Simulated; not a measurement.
# CuO6SeBa2, a composed functional: a self-consistent calculation at fixed positions

Program: an electronic-structure code (development build), plane waves with its own PAW datasets. The cell is a known structure type with other elements put in, then strained and with its atoms displaced. It was generated, and needn't be a real material.

## Input

Lengths are in Å, energies in eV and positions fractional. Keys for the starting density, mixing and convergence are left out.

```yaml
crystal:
  lattice:
    - [0.018404, 5.395361, 0.009414]
    - [5.384553, 0.018404, 0.026913]
    - [2.680675, 2.699605, -4.15377]
  atoms:
    - { symbol: Cu, position: [0.999003, 0.007762, 0.999157] }
    - { symbol: O, position: [0.261911, 0.274823, 0.987339] }
    - { symbol: O, position: [0.256538, 0.768295, 0.022898] }
    - { symbol: O, position: [0.740809, 0.728326, 0.023575] }
    - { symbol: O, position: [0.744845, 0.278709, 0.982732] }
    - { symbol: Se, position: [0.483838, 0.494724, 0.971719] }
    - { symbol: O, position: [0.273426, 0.244709, 0.471007] }
    - { symbol: O, position: [0.701322, 0.673796, 0.585209] }
    - { symbol: Ba, position: [0.78658, 0.292419, 0.507465] }
    - { symbol: Ba, position: [0.257757, 0.770159, 0.474774] }
kpoints:
  mp_grid: { grid: [4, 4, 4], shift: [0.5, 0.0, 0.5] }
magnetization:
  spin_polarized: false
scf:
  occupations: { method: fermi_dirac }
  lower_state_search: "off"
hamiltonian:
  pseudopotentials: { kind: paw }
  xc: { exchange: { rpbe: 0.84, pbe: 0.16 }, correlation: pbe }
basis:
  ecutwfc: 420
```

## Result

- Free energy: -27429.2989 eV per cell, -2742.9299 eV per atom (its zero depends on the PAW datasets)
- Energy extrapolated to zero smearing: -27429.2424 eV per cell
- Valence electrons: 91
- k-points at the start of the run: 32
- Spin: not polarised

Electrons near each atom are the smooth valence density's integral over a sphere (radii in Å: Cu 1.40, O 0.95, Se 1.40, Ba 1.40). The spheres may overlap, only waves up to 11 Å⁻¹ are summed, and the values aren't ionic charges.

| Atom | Electrons |
|---|---|
| Cu 1 | 19.01 |
| O 2 | 5.94 |
| O 3 | 5.70 |
| O 4 | 5.62 |
| O 5 | 5.76 |
| Se 6 | 17.60 |
| O 7 | 5.63 |
| O 8 | 5.96 |
| Ba 9 | 7.60 |
| Ba 10 | 7.48 |

Long-wave Fourier components of the smooth valence density, as its integral over the cell times exp(-iG·r), in electrons:

| h k l | d, Å | Re | Im |
|---|---|---|---|
| 0 1 0 | 4.545 | -1.38 | -1.65 |
| 1 0 0 | 4.538 | 1.31 | -1.50 |
| 1 0 1 | 4.524 | -0.76 | -2.84 |
| 0 1 1 | 4.504 | 5.18 | -3.79 |
| 0 0 1 | 4.172 | 28.5 | 2.83 |
| 1 1 1 | 3.824 | 27.6 | 6.23 |
| 1 -1 0 | 3.798 | 27.7 | -2.11 |
| 1 1 0 | 2.832 | 22.6 | -4.95 |
| 1 -1 1 | 2.815 | 22.3 | 5.45 |
| 1 1 2 | 2.806 | 19.7 | 2.41 |
| 1 -1 -1 | 2.802 | 22.0 | -1.48 |
| 2 0 1 | 2.698 | 19.9 | 3.28 |
| 0 2 1 | 2.692 | 20.0 | 5.13 |
| 0 1 -1 | 2.481 | 4.48 | 2.53 |

This state isn't known to be the ground state.
